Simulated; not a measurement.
# Ru4Ti10, r2SCAN +U: a self-consistent calculation at fixed positions

Program: an electronic-structure code (development build), plane waves with its own PAW datasets. The cell is a known structure type with other elements put in, at an estimated volume. It was generated, and needn't be a real material.

## Input

Lengths are in Å, energies in eV and positions fractional. Keys for the starting density, mixing and convergence are left out.

```yaml
crystal:
  lattice:
    - [0.0, 5.50922, 0.0]
    - [6.607729, -2.75461, 0.0]
    - [0.749856, 0.0, -6.160411]
  atoms:
    - { symbol: Ru, position: [0.3902, 0.2184, 0.928] }
    - { symbol: Ru, position: [0.1718, 0.7816, 0.572] }
    - { symbol: Ru, position: [0.6098, 0.7816, 0.072] }
    - { symbol: Ru, position: [0.8282, 0.2184, 0.428] }
    - { symbol: Ti, position: [0.7895, 0.445, 0.682] }
    - { symbol: Ti, position: [0.3445, 0.555, 0.818] }
    - { symbol: Ti, position: [0.2105, 0.555, 0.318] }
    - { symbol: Ti, position: [0.6555, 0.445, 0.182] }
    - { symbol: Ti, position: [0.575, 0.0, 0.75] }
    - { symbol: Ti, position: [0.425, 0.0, 0.25] }
    - { symbol: Ti, position: [0.2126, 0.1812, 0.579] }
    - { symbol: Ti, position: [0.0314, 0.8188, 0.921] }
    - { symbol: Ti, position: [0.7874, 0.8188, 0.421] }
    - { symbol: Ti, position: [0.9686, 0.1812, 0.079] }
kpoints:
  mp_grid: { grid: [4, 3, 3], shift: [0.5, 0.0, 0.5] }
magnetization:
  spin_polarized: false
scf:
  occupations: { method: fermi_dirac }
  lower_state_search: "off"
hamiltonian:
  pseudopotentials: { kind: paw }
  xc: r2scan
  hubbard:
    projectors: all-electron-ortho-atomic
    sites: [{ species: Ti, l: d, u_eff: 4.48 }]
basis:
  ecutwfc: 500
```

## Result

- Free energy: -48564.1804 eV per cell, -3468.8700 eV per atom (its zero depends on the PAW datasets)
- Energy extrapolated to zero smearing: -48563.9456 eV per cell
- Valence electrons: 184
- k-points at the start of the run: 18
- Spin: not polarised

Electrons near each atom are the smooth valence density's integral over a sphere (radii in Å: Ru 1.40, Ti 1.40). The spheres may overlap, only waves up to 11 Å⁻¹ are summed, and the values aren't ionic charges.

| Atom | Electrons |
|---|---|
| Ru 1 | 15.87 |
| Ru 2 | 15.87 |
| Ru 3 | 15.87 |
| Ru 4 | 15.87 |
| Ti 5 | 11.03 |
| Ti 6 | 11.03 |
| Ti 7 | 11.03 |
| Ti 8 | 11.03 |
| Ti 9 | 11.27 |
| Ti 10 | 11.27 |
| Ti 11 | 11.07 |
| Ti 12 | 11.07 |
| Ti 13 | 11.07 |
| Ti 14 | 11.07 |

Eigenvalues of the Hubbard occupation matrices (for one spin):

- Ti 5 3d: 0.15 0.17 0.19 0.36 0.51
- Ti 6 3d: 0.15 0.17 0.19 0.35 0.51
- Ti 7 3d: 0.15 0.17 0.19 0.36 0.51
- Ti 8 3d: 0.15 0.17 0.19 0.35 0.51
- Ti 9 3d: 0.16 0.18 0.26 0.38 0.41
- Ti 10 3d: 0.16 0.18 0.26 0.38 0.41
- Ti 11 3d: 0.18 0.19 0.25 0.28 0.49
- Ti 12 3d: 0.18 0.19 0.25 0.28 0.48
- Ti 13 3d: 0.18 0.19 0.25 0.28 0.49
- Ti 14 3d: 0.18 0.19 0.25 0.28 0.48

Long-wave Fourier components of the smooth valence density, as its integral over the cell times exp(-iG·r), in electrons:

| h k l | d, Å | Re | Im |
|---|---|---|---|
| 0 1 0 | 6.559 | 10.4 | 0.00 |
| 1 0 0 | 5.080 | -7.85 | 0.00 |
| 1 -1 0 | 5.080 | -7.85 | 0.00 |
| 1 0 1 | 4.012 | -5.64 | 0.00 |
| 1 -1 -1 | 4.012 | 5.64 | 0.00 |
| 1 0 -1 | 3.832 | -35.9 | 0.00 |
| 1 -1 1 | 3.832 | 35.9 | 0.00 |
| 1 1 0 | 3.425 | 0.99 | 0.00 |
| 1 -2 0 | 3.425 | 0.99 | 0.00 |
| 0 2 0 | 3.280 | -19.4 | 0.00 |
| 1 1 1 | 3.122 | -19.8 | 0.00 |
| 1 -2 -1 | 3.122 | 19.8 | 0.00 |
| 0 0 2 | 3.080 | 6.71 | 0.00 |
| 0 1 2 | 2.928 | 14.9 | 0.00 |

This state isn't known to be the ground state.
